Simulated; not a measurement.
# NaSrZn2Te4, PBE: a self-consistent calculation at fixed positions

Program: an electronic-structure code (development build), plane waves with its own PAW datasets. The cell is a crystal's, with a point defect. It was generated, and needn't be a real material.

## Input

Lengths are in Å, energies in eV and positions fractional. Keys for the starting density, mixing and convergence are left out.

```yaml
crystal:
  lattice:
    - [-4.128502, 4.130085, 3.605687]
    - [4.136664, -4.134774, 3.620411]
    - [4.115558, 4.12183, -3.61106]
  atoms:
    - { symbol: Na, position: [0.242726, 0.26276, 0.00527] }
    - { symbol: Sr, position: [0.756376, 0.753161, 0.007705] }
    - { symbol: Zn, position: [0.748406, 0.258989, 0.502526] }
    - { symbol: Zn, position: [0.254989, 0.750396, 0.503231] }
    - { symbol: Te, position: [0.690722, 0.185501, 0.863664] }
    - { symbol: Te, position: [0.191573, 0.327063, 0.500412] }
    - { symbol: Te, position: [0.321334, 0.81212, 0.137021] }
    - { symbol: Te, position: [0.809463, 0.666765, 0.483541] }
kpoints:
  mp_grid: { grid: [4, 4, 3], shift: [0.0, 0.5, 0.5] }
magnetization:
  spin_polarized: false
scf:
  occupations: { method: fermi_dirac }
  lower_state_search: "off"
hamiltonian:
  pseudopotentials: { kind: paw }
  xc: pbe
basis:
  ecutwfc: 420
```

## Result

- Free energy: -39594.1301 eV per cell, -4949.2663 eV per atom (its zero depends on the PAW datasets)
- Energy extrapolated to zero smearing: -39594.0457 eV per cell
- Valence electrons: 107
- k-points at the start of the run: 24
- Spin: not polarised

Electrons near each atom are the smooth valence density's integral over a sphere (radii in Å: Na 1.40, Sr 1.40, Zn 1.40, Te 1.40). The spheres may overlap, only waves up to 11 Å⁻¹ are summed, and the values aren't ionic charges.

| Atom | Electrons |
|---|---|
| Na 1 | 8.18 |
| Sr 2 | 7.98 |
| Zn 3 | 11.05 |
| Zn 4 | 11.05 |
| Te 5 | 14.08 |
| Te 6 | 14.08 |
| Te 7 | 14.08 |
| Te 8 | 14.10 |

Long-wave Fourier components of the smooth valence density, as its integral over the cell times exp(-iG·r), in electrons:

| h k l | d, Å | Re | Im |
|---|---|---|---|
| 1 -1 0 | 5.844 | -15.6 | 1.31 |
| 0 0 1 | 5.826 | -15.2 | -1.67 |
| 0 1 0 | 5.442 | -3.60 | -0.64 |
| 0 1 -1 | 5.440 | -0.24 | -0.98 |
| 1 0 0 | 5.433 | -0.76 | -0.14 |
| 1 0 -1 | 5.430 | 1.56 | -0.31 |
| 1 -1 -1 | 4.126 | 3.02 | 3.77 |
| 1 -1 1 | 4.126 | 1.57 | 0.55 |
| 1 1 -1 | 3.613 | 12.5 | -0.89 |
| 1 -2 0 | 3.293 | -27.6 | 2.92 |
| 1 -2 1 | 3.293 | 26.1 | 1.27 |
| 2 -1 0 | 3.287 | 30.2 | -2.85 |
| 2 -1 -1 | 3.286 | -27.7 | 0.55 |
| 0 1 1 | 3.285 | 29.9 | -0.89 |

This state isn't known to be the ground state.
